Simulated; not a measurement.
# BaGd2CoO5, PBEsol +U: a self-consistent calculation at fixed positions

Program: an electronic-structure code (development build), plane waves with its own PAW datasets. The cell is a slab in vacuum. It was generated, and needn't be a real material.

## Input

Lengths are in Å, energies in eV and positions fractional. Keys for the starting density, mixing and convergence are left out.

```yaml
crystal:
  lattice:
    - [3.792455, 0.0, 0.0]
    - [1.915405, 6.567613, 0.0]
    - [0.0, 0.0, 17.484833]
  atoms:
    - { symbol: Ba, position: [0.019591, 0.013717, 0.012649] }
    - { symbol: Gd, position: [0.117472, 0.894601, 0.225732] }
    - { symbol: Gd, position: [0.70804, 0.533585, 0.112295] }
    - { symbol: Co, position: [0.355191, 0.186894, 0.176314] }
    - { symbol: O, position: [0.8705, 0.239258, 0.170763] }
    - { symbol: O, position: [0.338362, 0.362429, 0.067117] }
    - { symbol: O, position: [0.201015, 0.545057, 0.198921] }
    - { symbol: O, position: [0.404933, 0.078878, 0.279207] }
    - { symbol: O, position: [0.545415, 0.864945, 0.151523] }
  symmetry: { detect: false, time_reversal: true }
kpoints:
  mp_grid: { grid: [5, 3, 1], shift: [0.5, 0.5, 0.0] }
magnetization:
  spin_polarized: true
scf:
  occupations: { method: fermi_dirac }
  lower_state_search: "off"
hamiltonian:
  pseudopotentials: { kind: paw }
  xc: pbesol
  hubbard:
    projectors: all-electron-ortho-atomic
    sites:
      - { species: Co, l: d, u_eff: 1.42 }
      - { species: Gd, l: f, u_eff: 7.3 }
basis:
  ecutwfc: 420
```

## Result

- Free energy: -32218.5108 eV per cell, -3579.8345 eV per atom (its zero depends on the PAW datasets)
- Energy extrapolated to zero smearing: -32218.4647 eV per cell
- Valence electrons: 93
- k-points at the start of the run: 8
- Spin: collinear
- Total spin moment of the cell: about 2.4 μB

Electrons near each atom are the smooth valence density's integral over a sphere (radii in Å: Ba 1.40, Gd 1.40, Co 1.39, O 0.95). The spheres may overlap, only waves up to 11 Å⁻¹ are summed, and the values aren't ionic charges. The spin moments are the program's own, from other spheres that don't overlap.

| Atom | Electrons | Spin moment, μB |
|---|---|---|
| Ba 1 | 7.30 | -0.01 |
| Gd 2 | 16.07 | -6.71 |
| Gd 3 | 15.90 | 6.81 |
| Co 4 | 17.16 | 1.82 |
| O 5 | 5.71 | 0.07 |
| O 6 | 5.56 | -0.03 |
| O 7 | 5.55 | 0.04 |
| O 8 | 5.59 | 0.13 |
| O 9 | 5.70 | 0.07 |

Long-wave Fourier components of the smooth valence density, as its integral over the cell times exp(-iG·r), in electrons:

| h k l | d, Å | Re | Im |
|---|---|---|---|
| 0 0 1 | 17.485 | 45.6 | -68.9 |
| 0 0 2 | 8.742 | -26.0 | -51.9 |
| 0 1 0 | 6.568 | 10.4 | -9.44 |
| 0 1 1 | 6.148 | -9.50 | -16.0 |
| 0 1 -1 | 6.148 | 2.77 | 3.44 |
| 0 0 3 | 5.828 | -33.7 | 3.14 |
| 0 1 2 | 5.251 | -21.6 | 8.48 |
| 0 1 -2 | 5.251 | -6.82 | -8.87 |
| 0 0 4 | 4.371 | -1.79 | 19.9 |
| 0 1 3 | 4.359 | 0.19 | 28.3 |
| 0 1 -3 | 4.359 | 7.83 | -18.8 |
| 1 1 0 | 3.646 | -3.23 | -6.83 |
| 1 0 0 | 3.641 | -4.85 | -14.7 |
| 0 1 4 | 3.639 | 25.0 | 15.6 |

This state isn't known to be the ground state.
